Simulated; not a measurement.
# Cu2O2S2La2, PBE: a self-consistent calculation at fixed positions

Program: an electronic-structure code (development build), plane waves with its own PAW datasets. The cell is a known structure type with other elements put in, then strained and with its atoms displaced. It was generated, and needn't be a real material.

## Input

Lengths are in Å, energies in eV and positions fractional. Keys for the starting density, mixing and convergence are left out.

```yaml
crystal:
  lattice:
    - [3.80935, 0.03057, -0.018953]
    - [0.03057, 3.73367, -0.045538]
    - [-0.042301, -0.101634, 8.642831]
  atoms:
    - { symbol: Cu, position: [0.715187, 0.282375, 0.50275] }
    - { symbol: Cu, position: [0.199324, 0.750077, 0.50751] }
    - { symbol: O, position: [0.772513, 0.267248, 0.994536] }
    - { symbol: O, position: [0.227217, 0.736123, 0.006274] }
    - { symbol: S, position: [0.190681, 0.224176, 0.681877] }
    - { symbol: S, position: [0.743069, 0.764465, 0.320445] }
    - { symbol: La, position: [0.216835, 0.263451, 0.136853] }
    - { symbol: La, position: [0.748842, 0.733459, 0.833863] }
kpoints:
  mp_grid: { grid: [5, 5, 2], shift: [0.0, 0.0, 0.0] }
magnetization:
  spin_polarized: true
scf:
  occupations: { method: cold, width: 0.0543 }
hamiltonian:
  pseudopotentials: { kind: paw }
  xc: pbe
basis:
  ecutwfc: 420
```

## Result

- Free energy: -28699.2459 eV per cell, -3587.4057 eV per atom (its zero depends on the PAW datasets)
- Energy extrapolated to zero smearing: -28699.2459 eV per cell
- Valence electrons: 84
- k-points at the start of the run: 26
- Spin: collinear, with every site's spin moment under 0.01 μB

Electrons near each atom are the smooth valence density's integral over a sphere (radii in Å: Cu 1.40, O 0.95, S 1.32, La 1.40). The spheres may overlap, only waves up to 11 Å⁻¹ are summed, and the values aren't ionic charges.

| Atom | Electrons |
|---|---|
| Cu 1 | 18.67 |
| Cu 2 | 18.73 |
| O 3 | 5.81 |
| O 4 | 5.80 |
| S 5 | 5.56 |
| S 6 | 5.45 |
| La 7 | 8.66 |
| La 8 | 8.42 |

Long-wave Fourier components of the smooth valence density, as the integral over the cell of the density times exp(-iG·r), in electrons:

| h k l | d, Å | Re | Im |
|---|---|---|---|
| 0 0 1 | 8.641 | -18.4 | 2.16 |
| 0 0 2 | 4.320 | 34.1 | -2.91 |
| 1 0 0 | 3.809 | 5.32 | 0.77 |
| 0 1 0 | 3.732 | -4.35 | 0.34 |
| 1 0 -1 | 3.498 | 2.55 | -1.88 |
| 1 0 1 | 3.473 | -2.23 | -0.72 |
| 0 1 -1 | 3.457 | 3.67 | -1.17 |
| 0 1 1 | 3.397 | -1.07 | -1.09 |
| 0 0 3 | 2.880 | -21.9 | 0.61 |
| 1 0 -2 | 2.871 | 14.0 | 0.96 |
| 0 1 -2 | 2.858 | 5.18 | -0.93 |
| 1 0 2 | 2.844 | -9.82 | -2.72 |
| 0 1 2 | 2.792 | -12.4 | -0.95 |
| 1 1 0 | 2.688 | 24.6 | 2.66 |

This state isn't known to be the ground state.
